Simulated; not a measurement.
# Ge2Tm2Sn2, PBE +U: a self-consistent calculation at fixed positions

Program: an electronic-structure code (development build), plane waves with its own PAW datasets. The cell is a known structure type with other elements put in, then strained and with its atoms displaced. It was generated, and needn't be a real material.

## Input

Lengths are in Å, energies in eV and positions fractional. Keys for the starting density, mixing and convergence are left out.

```yaml
crystal:
  lattice:
    - [2.137936, 3.955672, -0.047918]
    - [-2.211212, 3.997978, -0.051872]
    - [0.006785, -0.098872, 7.513812]
  atoms:
    - { symbol: Ge, position: [0.319703, 0.321565, 0.264944], spin: 0.0 }
    - { symbol: Ge, position: [0.655521, 0.673893, 0.764112], spin: 0.0 }
    - { symbol: Tm, position: [0.024499, 0.993024, 0.988224], spin: 2.0 }
    - { symbol: Tm, position: [0.954099, 0.040758, 0.505383], spin: 2.0 }
    - { symbol: Sn, position: [0.324023, 0.34951, 0.738661], spin: 0.0 }
    - { symbol: Sn, position: [0.67959, 0.683834, 0.25836], spin: 0.0 }
kpoints:
  mp_grid: { grid: [5, 5, 3], shift: [0.0, 0.5, 0.5] }
magnetization:
  spin_polarized: true
scf:
  occupations: { method: fermi_dirac, width: 0.1202 }
  lower_state_search: full
hamiltonian:
  pseudopotentials: { kind: paw }
  xc: pbe
  hubbard:
    projectors: all-electron-ortho-atomic
    sites: [{ species: Tm, l: f, u_eff: 3.74 }]
basis:
  ecutwfc: 420
```

## Result

- Free energy: -46461.3792 eV per cell, -7743.5632 eV per atom (its zero depends on the PAW datasets)
- Energy extrapolated to zero smearing: -46461.3009 eV per cell
- Valence electrons: 102
- k-points at the start of the run: 38
- Spin: collinear
- Total spin moment of the cell: about 0.0 μB

Electrons near each atom are the smooth valence density's integral over a sphere (radii in Å: Ge 1.40, Tm 1.40, Sn 1.40). The spheres may overlap, only waves up to 11 Å⁻¹ are summed, and the values aren't ionic charges. The spin moments are the program's own, from other spheres that don't overlap.

| Atom | Electrons | Spin moment, μB |
|---|---|---|
| Ge 1 | 13.18 | 0.00 |
| Ge 2 | 13.16 | 0.00 |
| Tm 3 | 21.00 | -1.11 |
| Tm 4 | 21.03 | 1.11 |
| Sn 5 | 12.57 | 0.00 |
| Sn 6 | 12.57 | 0.00 |

Long-wave Fourier components of the smooth valence density, as its integral over the cell times exp(-iG·r), in electrons:

| h k l | d, Å | Re | Im |
|---|---|---|---|
| 0 0 1 | 7.512 | -1.68 | 2.29 |
| 1 1 0 | 3.975 | 12.6 | -1.25 |
| 0 1 0 | 3.846 | 15.6 | -2.88 |
| 1 0 0 | 3.785 | 15.2 | 1.60 |
| 0 0 2 | 3.756 | -5.21 | 5.00 |
| 1 1 -1 | 3.551 | -1.61 | -9.55 |
| 1 1 1 | 3.477 | 2.97 | 0.97 |
| 0 1 -1 | 3.442 | 3.86 | 6.96 |
| 0 1 1 | 3.405 | -1.76 | 6.76 |
| 1 0 -1 | 3.395 | 2.53 | -5.86 |
| 1 0 1 | 3.365 | -0.87 | -5.43 |
| 1 1 -2 | 2.766 | 46.3 | -0.47 |
| 0 1 -2 | 2.706 | 46.1 | -3.85 |
| 1 1 2 | 2.696 | 49.2 | -1.80 |

This state isn't known to be the ground state. An open f shell has many self-consistent states, and a run often ends in a higher one.
